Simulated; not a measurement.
# SeCd, PBE: a self-consistent calculation at fixed positions

Program: an electronic-structure code (development build), plane waves with its own PAW datasets. The cell is a known structure type with other elements put in, at an estimated volume. It was generated, and needn't be a real material.

## Input

Lengths are in Å, energies in eV and positions fractional. Keys for the starting density, mixing and convergence are left out.

```yaml
crystal:
  lattice:
    - [0.0, 3.142671, 3.142671]
    - [3.142671, 0.0, 3.142671]
    - [3.142671, 3.142671, 0.0]
  atoms:
    - { symbol: Se, position: [0.0, 0.0, 0.0] }
    - { symbol: Cd, position: [0.5, 0.5, 0.5] }
kpoints:
  mp_grid: { grid: [5, 5, 5], shift: [0.0, 0.0, 0.0] }
magnetization:
  spin_polarized: false
scf:
  occupations: { method: fermi_dirac, width: 0.0399 }
  lower_state_search: "off"
hamiltonian:
  pseudopotentials: { kind: paw }
  xc: pbe
basis:
  ecutwfc: 420
```

## Result

- Free energy: -13723.9711 eV per cell, -6861.9856 eV per atom (its zero depends on the PAW datasets)
- Energy extrapolated to zero smearing: -13723.9667 eV per cell
- Valence electrons: 36
- k-points at the start of the run: 10
- Spin: not polarised

Electrons near each atom are the smooth valence density's integral over a sphere (radii in Å: Se 1.40, Cd 1.40). The spheres may overlap, only waves up to 11 Å⁻¹ are summed, and the values aren't ionic charges.

| Atom | Electrons |
|---|---|
| Se 1 | 14.79 |
| Cd 2 | 18.45 |

Long-wave Fourier components of the smooth valence density, as its integral over the cell times exp(-iG·r), in electrons:

| h k l | d, Å | Re | Im |
|---|---|---|---|
| 0 0 1 | 3.629 | -2.81 | 0.00 |
| 0 1 0 | 3.629 | -2.81 | 0.00 |
| 1 0 0 | 3.629 | -2.81 | 0.00 |
| 1 1 1 | 3.629 | -2.81 | 0.00 |
| 0 1 1 | 3.143 | 25.0 | 0.00 |
| 1 0 1 | 3.143 | 25.0 | 0.00 |
| 1 1 0 | 3.143 | 25.0 | 0.00 |
| 0 1 -1 | 2.222 | 19.0 | 0.00 |
| 1 0 -1 | 2.222 | 19.0 | 0.00 |
| 1 1 2 | 2.222 | 19.0 | 0.00 |
| 1 2 1 | 2.222 | 19.0 | 0.00 |
| 1 -1 0 | 2.222 | 19.0 | 0.00 |
| 2 1 1 | 2.222 | 19.0 | 0.00 |
| 0 1 2 | 1.895 | -1.38 | 0.00 |

This state isn't known to be the ground state.
